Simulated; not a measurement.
# Sb2Li2Cr2O, r2SCAN +U: a self-consistent calculation at fixed positions

Program: an electronic-structure code (development build), plane waves with its own PAW datasets. The cell is a known structure type with other elements put in, at an estimated volume. It was generated, and needn't be a real material.

## Input

Lengths are in Å, energies in eV and positions fractional. Keys for the starting density, mixing and convergence are left out.

```yaml
crystal:
  lattice:
    - [0.0, 3.85990647, 0.0]
    - [3.85990647, 0.0, 0.0]
    - [1.92995274, 1.92995274, -7.69542444]
  atoms:
    - { symbol: Sb, position: [0.12149, 0.12149, 0.75702] }
    - { symbol: Sb, position: [0.87851, 0.87851, 0.24298] }
    - { symbol: Li, position: [0.3188, 0.3188, 0.3624] }
    - { symbol: Li, position: [0.6812, 0.6812, 0.6376] }
    - { symbol: Cr, position: [0.5, 0.0, 0.0], spin: 3.0 }
    - { symbol: Cr, position: [0.0, 0.5, 0.0], spin: -3.0 }
    - { symbol: O, position: [0.5, 0.5, 0.0] }
kpoints:
  mp_grid: { grid: [5, 5, 3], shift: [0.0, 0.0, 0.5] }
magnetization:
  spin_polarized: true
scf:
  occupations: { method: cold, width: 0.0158 }
  lower_state_search: "off"
hamiltonian:
  pseudopotentials: { kind: paw }
  xc: r2scan
  hubbard:
    projectors: all-electron-ortho-atomic
    sites: [{ species: Cr, l: d, u_eff: 1.32 }]
basis:
  ecutwfc: 500
```

## Result

- Free energy: -20743.4374 eV per cell, -2963.3482 eV per atom (its zero depends on the PAW datasets)
- Energy extrapolated to zero smearing: -20743.4373 eV per cell
- Valence electrons: 70
- k-points at the start of the run: 38
- Spin: collinear
- Total spin moment of the cell: about 0.3 μB

Electrons near each atom are the smooth valence density's integral over a sphere (radii in Å: Sb 1.40, Li 1.40, Cr 1.40, O 0.95). The spheres may overlap, only waves up to 11 Å⁻¹ are summed, and the values aren't ionic charges. The spin moments are the program's own, from other spheres that don't overlap.

| Atom | Electrons | Spin moment, μB |
|---|---|---|
| Sb 1 | 13.41 | -0.03 |
| Sb 2 | 13.41 | -0.03 |
| Li 3 | 2.57 | 0.00 |
| Li 4 | 2.57 | 0.00 |
| Cr 5 | 13.90 | 2.45 |
| Cr 6 | 13.90 | -2.16 |
| O 7 | 5.90 | -0.01 |

Long-wave Fourier components of the smooth valence density, as its integral over the cell times exp(-iG·r), in electrons:

| h k l | d, Å | Re | Im |
|---|---|---|---|
| 0 0 1 | 7.695 | 29.5 | 0.00 |
| 0 0 2 | 3.848 | 4.50 | 0.00 |
| 0 1 0 | 3.744 | 8.54 | 0.00 |
| 0 1 1 | 3.744 | 8.54 | 0.00 |
| 1 0 0 | 3.744 | 8.53 | 0.00 |
| 1 0 1 | 3.744 | 8.53 | 0.00 |
| 0 1 2 | 3.084 | -13.0 | 0.00 |
| 0 1 -1 | 3.084 | -13.0 | 0.00 |
| 1 0 2 | 3.084 | -13.0 | 0.00 |
| 1 0 -1 | 3.084 | -13.0 | 0.00 |
| 1 -1 0 | 2.729 | 6.48 | 0.00 |
| 1 1 1 | 2.729 | 6.48 | 0.00 |
| 1 1 0 | 2.572 | -14.3 | 0.00 |
| 1 1 2 | 2.572 | -14.3 | 0.00 |

This state isn't known to be the ground state.
